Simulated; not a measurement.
# Cu2Ni4S8, r2SCAN: a self-consistent calculation at fixed positions

Program: an electronic-structure code (development build), plane waves with its own PAW datasets. The cell is a known structure type with other elements put in, at an estimated volume. It was generated, and needn't be a real material.

## Input

Lengths are in Å, energies in eV and positions fractional. Keys for the starting density, mixing and convergence are left out.

```yaml
crystal:
  lattice:
    - [0.0, 4.919496, 4.919496]
    - [4.919496, 0.0, 4.919496]
    - [4.919496, 4.919496, 0.0]
  atoms:
    - { symbol: Cu, position: [0.0, 0.0, 0.0] }
    - { symbol: Cu, position: [0.25, 0.25, 0.25] }
    - { symbol: Ni, position: [0.625, 0.625, 0.625] }
    - { symbol: Ni, position: [0.125, 0.625, 0.625] }
    - { symbol: Ni, position: [0.625, 0.625, 0.125] }
    - { symbol: Ni, position: [0.625, 0.125, 0.625] }
    - { symbol: S, position: [0.384, 0.384, 0.384] }
    - { symbol: S, position: [0.402, 0.866, 0.866] }
    - { symbol: S, position: [0.384, 0.384, 0.848] }
    - { symbol: S, position: [0.866, 0.402, 0.866] }
    - { symbol: S, position: [0.848, 0.384, 0.384] }
    - { symbol: S, position: [0.866, 0.866, 0.866] }
    - { symbol: S, position: [0.384, 0.848, 0.384] }
    - { symbol: S, position: [0.866, 0.866, 0.402] }
kpoints:
  mp_grid: { grid: [3, 3, 3], shift: [0.0, 0.0, 0.0] }
magnetization:
  spin_polarized: false
scf:
  occupations: { method: gaussian, width: 0.1198 }
  lower_state_search: "off"
hamiltonian:
  pseudopotentials: { kind: paw }
  xc: r2scan
basis:
  ecutwfc: 500
```

## Result

- Free energy: -43895.1191 eV per cell, -3135.3657 eV per atom (its zero depends on the PAW datasets)
- Energy extrapolated to zero smearing: -43895.0679 eV per cell
- Valence electrons: 158
- k-points at the start of the run: 4
- Spin: not polarised

Electrons near each atom are the smooth valence density's integral over a sphere (radii in Å: Cu 1.40, Ni 1.38, S 1.32). The spheres may overlap, only waves up to 11 Å⁻¹ are summed, and the values aren't ionic charges.

| Atom | Electrons |
|---|---|
| Cu 1 | 18.72 |
| Cu 2 | 18.72 |
| Ni 3 | 17.65 |
| Ni 4 | 17.65 |
| Ni 5 | 17.65 |
| Ni 6 | 17.65 |
| S 7 | 5.32 |
| S 8 | 5.32 |
| S 9 | 5.32 |
| S 10 | 5.32 |
| S 11 | 5.32 |
| S 12 | 5.32 |
| S 13 | 5.32 |
| S 14 | 5.32 |

Long-wave Fourier components of the smooth valence density, as its integral over the cell times exp(-iG·r), in electrons:

| h k l | d, Å | Re | Im |
|---|---|---|---|
| 0 0 1 | 5.681 | -8.06 | 8.06 |
| 0 1 0 | 5.681 | -8.06 | 8.06 |
| 1 0 0 | 5.681 | -8.06 | 8.06 |
| 1 1 1 | 5.681 | -8.06 | -8.06 |
| 0 1 -1 | 3.479 | 31.1 | 0.00 |
| 1 0 -1 | 3.479 | 31.1 | 0.00 |
| 1 1 2 | 3.479 | 31.1 | 0.00 |
| 1 2 1 | 3.479 | 31.1 | 0.00 |
| 1 -1 0 | 3.479 | 31.1 | 0.00 |
| 2 1 1 | 3.479 | 31.1 | 0.00 |
| 0 1 2 | 2.967 | 33.1 | 33.1 |
| 0 2 1 | 2.967 | 33.1 | 33.1 |
| 1 0 2 | 2.967 | 33.1 | 33.1 |
| 1 1 -1 | 2.967 | 33.1 | -33.1 |

This state isn't known to be the ground state.
